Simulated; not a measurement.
# Na2N4P2, PBE: a self-consistent calculation at fixed positions

Program: an electronic-structure code (development build), plane waves with its own PAW datasets. The cell is strained, with displaced atoms. It was generated, and needn't be a real material.

## Input

Lengths are in Å, energies in eV and positions fractional. Keys for the starting density, mixing and convergence are left out.

```yaml
crystal:
  lattice:
    - [-2.428184, 2.406525, 3.39925]
    - [2.397633, -2.400729, 3.373344]
    - [2.431723, 2.404268, -3.395119]
  atoms:
    - { symbol: Na, position: [0.501039, 0.514369, 0.003415] }
    - { symbol: Na, position: [0.23982, 0.745138, 0.483466] }
    - { symbol: "N", position: [0.374004, 0.252498, 0.373009] }
    - { symbol: "N", position: [0.7538, 0.132321, 0.137004] }
    - { symbol: "N", position: [0.883353, 0.004094, 0.637189] }
    - { symbol: "N", position: [0.997395, 0.612473, 0.883115] }
    - { symbol: P, position: [0.012888, 0.020417, 0.026652] }
    - { symbol: P, position: [0.745842, 0.245659, 0.48916] }
kpoints:
  mp_grid: { grid: [5, 5, 5], shift: [0.0, 0.0, 0.0] }
magnetization:
  spin_polarized: false
scf:
  occupations: { method: fermi_dirac }
  lower_state_search: "off"
hamiltonian:
  pseudopotentials: { kind: paw }
  xc: pbe
basis:
  ecutwfc: 420
```

## Result

- Free energy: -6023.8331 eV per cell, -752.9791 eV per atom (its zero depends on the PAW datasets)
- Energy extrapolated to zero smearing: -6023.8331 eV per cell
- Valence electrons: 48
- k-points at the start of the run: 63
- Spin: not polarised

Electrons near each atom are the smooth valence density's integral over a sphere (radii in Å: Na 1.40, N 1.02, P 1.39). The spheres may overlap, only waves up to 11 Å⁻¹ are summed, and the values aren't ionic charges.

| Atom | Electrons |
|---|---|
| Na 1 | 8.60 |
| Na 2 | 8.63 |
| N 3 | 5.59 |
| N 4 | 5.57 |
| N 5 | 5.44 |
| N 6 | 5.39 |
| P 7 | 8.32 |
| P 8 | 8.56 |

Long-wave Fourier components of the smooth valence density, as the integral over the cell of the density times exp(-iG·r), in electrons:

| h k l | d, Å | Re | Im |
|---|---|---|---|
| 1 0 -1 | 3.949 | -0.36 | 0.78 |
| 1 0 0 | 3.925 | -0.01 | -0.96 |
| 0 1 -1 | 3.919 | -1.49 | -0.25 |
| 0 1 0 | 3.915 | -1.33 | 0.61 |
| 0 0 1 | 3.411 | 0.19 | -1.52 |
| 1 -1 0 | 3.406 | -0.12 | 0.55 |
| 1 1 -1 | 3.386 | -0.70 | -0.56 |
| 1 -1 -1 | 2.415 | 8.01 | 0.11 |
| 2 0 -1 | 2.410 | 13.8 | -8.00 |
| 1 1 -2 | 2.409 | 13.0 | 7.19 |
| 1 -1 1 | 2.405 | 7.70 | 1.37 |
| 1 1 0 | 2.397 | 13.7 | 7.49 |
| 0 2 -1 | 2.392 | 14.0 | -10.0 |
| 1 0 -2 | 2.062 | -11.1 | -4.48 |

This state isn't known to be the ground state.
